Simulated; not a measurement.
# Fe2Cr4O8, PBE +U: a self-consistent calculation at fixed positions

Program: an electronic-structure code (development build), plane waves with its own PAW datasets. The cell matches entry 9017077 of the Crystallography Open Database, at 1.050 times its volume per atom.

## Input

Lengths are in Å, energies in eV and positions fractional. Keys for the starting density, mixing and convergence are left out.

```yaml
crystal:
  lattice:
    - [1.46570441, 4.83786524, 0.0]
    - [1.46570441, -4.83786524, 0.0]
    - [0.0, 0.0, -9.91201639]
  atoms:
    - { symbol: Fe, position: [0.1128, 0.8872, 0.75] }
    - { symbol: Fe, position: [0.8872, 0.1128, 0.25] }
    - { symbol: Cr, position: [0.3686, 0.6314, 0.9286] }
    - { symbol: Cr, position: [0.6314, 0.3686, 0.4286] }
    - { symbol: Cr, position: [0.6314, 0.3686, 0.0714] }
    - { symbol: Cr, position: [0.3686, 0.6314, 0.5714] }
    - { symbol: O, position: [0.0, 0.0, 0.0] }
    - { symbol: O, position: [0.0, 0.0, 0.5] }
    - { symbol: O, position: [0.4656, 0.5344, 0.75] }
    - { symbol: O, position: [0.5344, 0.4656, 0.25] }
    - { symbol: O, position: [0.264, 0.736, 0.3891] }
    - { symbol: O, position: [0.736, 0.264, 0.8891] }
    - { symbol: O, position: [0.736, 0.264, 0.6109] }
    - { symbol: O, position: [0.264, 0.736, 0.1109] }
kpoints:
  mp_grid: { grid: [6, 6, 2], shift: [0.5, 0.5, 0.0] }
magnetization:
  spin_polarized: true
scf:
  occupations: { method: fermi_dirac }
hamiltonian:
  pseudopotentials: { kind: paw }
  xc: pbe
  hubbard:
    projectors: all-electron-ortho-atomic
    sites:
      - { species: Cr, l: d, u_eff: 6.88 }
      - { species: Fe, l: d, u_eff: 4.19 }
basis:
  ecutwfc: 420
```

## Result

- Free energy: -26996.7662 eV per cell, -1928.3404 eV per atom (its zero depends on the PAW datasets)
- Energy extrapolated to zero smearing: -26996.7662 eV per cell
- Valence electrons: 136
- k-points at the start of the run: 36 (the crystal's symmetry wasn't imposed)
- Spin: collinear
- Total spin moment of the cell: about 0.0 μB

Electrons near each atom are the smooth valence density's integral over a sphere (radii in Å: Fe 1.40, Cr 1.40, O 0.95). The spheres may overlap, only waves up to 11 Å⁻¹ are summed, and the values aren't ionic charges. The spin moments are the program's own, from other spheres that don't overlap.

| Atom | Electrons | Spin moment, μB |
|---|---|---|
| Fe 1 | 15.23 | 3.39 |
| Fe 2 | 15.23 | -3.39 |
| Cr 3 | 13.78 | 2.56 |
| Cr 4 | 13.78 | -2.56 |
| Cr 5 | 13.78 | -2.56 |
| Cr 6 | 13.78 | 2.56 |
| O 7 | 5.76 | 0.00 |
| O 8 | 5.76 | 0.00 |
| O 9 | 5.77 | 0.01 |
| O 10 | 5.77 | -0.01 |
| O 11 | 5.75 | -0.02 |
| O 12 | 5.75 | 0.02 |
| O 13 | 5.75 | 0.02 |
| O 14 | 5.75 | -0.02 |

Long-wave Fourier components of the smooth valence density, as the integral over the cell of the density times exp(-iG·r), in electrons:

| h k l | d, Å | Re | Im |
|---|---|---|---|
| 0 0 2 | 4.956 | 5.31 | 0.00 |
| 1 -1 0 | 4.838 | -0.17 | 0.00 |
| 1 -1 1 | 4.348 | 4.80 | 0.00 |
| 1 -1 -1 | 4.348 | -4.80 | 0.00 |
| 1 -1 2 | 3.462 | -8.26 | 0.00 |
| 1 -1 -2 | 3.462 | -8.26 | 0.00 |
| 0 1 0 | 2.805 | -8.59 | 0.00 |
| 1 0 0 | 2.805 | -8.59 | 0.00 |
| 1 -1 3 | 2.728 | -48.5 | 0.00 |
| 1 -1 -3 | 2.728 | 48.5 | 0.00 |
| 0 1 1 | 2.699 | -15.9 | 0.00 |
| 0 1 -1 | 2.699 | 15.9 | 0.00 |
| 1 0 1 | 2.699 | 15.9 | 0.00 |
| 1 0 -1 | 2.699 | -15.9 | 0.00 |

This state isn't known to be the ground state.
